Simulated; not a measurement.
# Rh, r2SCAN0: a self-consistent calculation at fixed positions

Program: an electronic-structure code (development build), plane waves with its own PAW datasets. The cell is a known structure type with other elements put in, at an estimated volume. It was generated, and needn't be a real material.

## Input

Lengths are in Å, energies in eV and positions fractional. Keys for the starting density, mixing and convergence are left out.

```yaml
crystal:
  lattice:
    - [0.0, 1.864797, 1.864797]
    - [1.864797, 0.0, 1.864797]
    - [1.864797, 1.864797, 0.0]
  atoms:
    - { symbol: Rh, position: [0.0, 0.0, 0.0] }
kpoints:
  mp_grid: { grid: [5, 5, 5], shift: [0, 0, 0] }
magnetization:
  spin_polarized: false
scf:
  occupations: { method: fermi_dirac }
hamiltonian:
  pseudopotentials: { kind: paw }
  xc: r2scan0
basis:
  ecutwfc: 500
```

## Result

The hybrid ran on the mesh above. Its free energy and density were then corrected to a 8×8×8 mesh, by adding the change that an r2SCAN run showed between the two meshes.

- Free energy: -6413.4777 eV per cell, -6413.4777 eV per atom (its zero depends on the PAW datasets)
- Valence electrons: 17
- k-points at the start of the run: 10
- Spin: not polarised

Electrons near each atom are the smooth valence density's integral over a sphere (radii in Å: Rh 1.40). The spheres may overlap, only waves up to 11 Å⁻¹ are summed, and the values aren't ionic charges.

| Atom | Electrons |
|---|---|
| Rh 1 | 16.65 |

Long-wave Fourier components of the smooth valence density, as its integral over the cell times exp(-iG·r), in electrons:

| h k l | d, Å | Re | Im |
|---|---|---|---|
| 0 1 0 | 2.153 | 7.39 | 0.00 |
| 1 0 0 | 2.153 | 7.39 | 0.00 |
| 0 0 1 | 2.153 | 7.39 | 0.00 |
| 1 1 1 | 2.153 | 7.39 | 0.00 |
| 0 1 1 | 1.865 | 5.93 | 0.00 |
| 1 0 1 | 1.865 | 5.93 | 0.00 |
| 1 1 0 | 1.865 | 5.93 | 0.00 |
| 0 1 -1 | 1.319 | 2.61 | 0.00 |
| 1 0 -1 | 1.319 | 2.61 | 0.00 |
| 1 -1 0 | 1.319 | 2.61 | 0.00 |
| 1 2 1 | 1.319 | 2.61 | 0.00 |
| 2 1 1 | 1.319 | 2.61 | 0.00 |
| 1 1 2 | 1.319 | 2.61 | 0.00 |
| 0 2 1 | 1.125 | 1.43 | 0.00 |

A later search on this cell and these settings reached a state 27 meV per atom lower, so the state above isn't the ground state.
